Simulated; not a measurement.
# K4C6Te2, LDA with spin-orbit coupling: a self-consistent calculation at fixed positions

Program: an electronic-structure code (development build), plane waves with its own PAW datasets. The cell is a known structure type with other elements put in, at an estimated volume. It was generated, and needn't be a real material.

## Input

Lengths are in Å, energies in eV and positions fractional. Keys for the starting density, mixing and convergence are left out.

```yaml
crystal:
  lattice:
    - [3.12557, 5.413642, 0.0]
    - [-3.12557, 5.413642, 0.0]
    - [0.0, 0.0, 7.037634]
  atoms:
    - { symbol: K, position: [0.0, 0.0, 0.0] }
    - { symbol: C, position: [0.269, 0.1126, 0.2595] }
    - { symbol: C, position: [0.6184, 0.269, 0.2595] }
    - { symbol: C, position: [0.1126, 0.6184, 0.2595] }
    - { symbol: C, position: [0.731, 0.8874, 0.7405] }
    - { symbol: C, position: [0.3816, 0.731, 0.7405] }
    - { symbol: C, position: [0.8874, 0.3816, 0.7405] }
    - { symbol: K, position: [0.3333, 0.3334, 0.6246] }
    - { symbol: K, position: [0.6667, 0.6666, 0.3754] }
    - { symbol: Te, position: [0.3333, 0.3334, 0.14428] }
    - { symbol: Te, position: [0.6667, 0.6666, 0.85572] }
    - { symbol: K, position: [0.0, 0.0, 0.5] }
kpoints:
  mp_grid: { grid: [4, 4, 3], shift: [0.0, 0.0, 0.5] }
magnetization:
  noncollinear: true
  spin_orbit: true
scf:
  occupations: { method: fermi_dirac }
hamiltonian:
  pseudopotentials: { kind: paw_fr }
  xc: lda
basis:
  ecutwfc: 420
```

## Result

- Free energy: -21072.4659 eV per cell, -1756.0388 eV per atom (its zero depends on the PAW datasets)
- Energy extrapolated to zero smearing: -21072.2702 eV per cell
- Valence electrons: 92
- k-points at the start of the run: 26
- Spin: spinor wavefunctions, with every site's spin moment under 0.01 μB

Electrons near each atom are the smooth valence density's integral over a sphere (radii in Å: K 1.40, C 1.06, Te 1.40). The spheres may overlap, only waves up to 11 Å⁻¹ are summed, and the values aren't ionic charges.

| Atom | Electrons |
|---|---|
| K 1 | 7.93 |
| C 2 | 3.67 |
| C 3 | 3.67 |
| C 4 | 3.67 |
| C 5 | 3.67 |
| C 6 | 3.67 |
| C 7 | 3.67 |
| K 8 | 7.90 |
| K 9 | 7.90 |
| Te 10 | 15.38 |
| Te 11 | 15.38 |
| K 12 | 7.97 |

Long-wave Fourier components of the smooth valence density, as its integral over the cell times exp(-iG·r), in electrons:

| h k l | d, Å | Re | Im |
|---|---|---|---|
| 0 0 1 | 7.038 | 4.79 | 0.00 |
| 0 1 0 | 5.414 | -6.35 | 0.00 |
| 1 0 0 | 5.414 | -6.33 | 0.00 |
| 1 1 0 | 5.414 | -6.33 | 0.00 |
| 0 1 1 | 4.291 | -16.8 | 0.00 |
| 0 1 -1 | 4.291 | 11.5 | 0.00 |
| 1 0 1 | 4.291 | -16.8 | 0.00 |
| 1 0 -1 | 4.291 | 11.5 | 0.00 |
| 1 1 1 | 4.291 | 11.5 | 0.00 |
| 1 1 -1 | 4.291 | -16.8 | 0.00 |
| 0 0 2 | 3.519 | -9.83 | 0.00 |
| 1 -1 0 | 3.126 | 35.0 | 0.00 |
| 1 2 0 | 3.126 | 35.0 | 0.00 |
| 2 1 0 | 3.126 | 35.0 | 0.00 |

A later search on this cell and these settings reached a lower state, so the state above isn't the ground state.
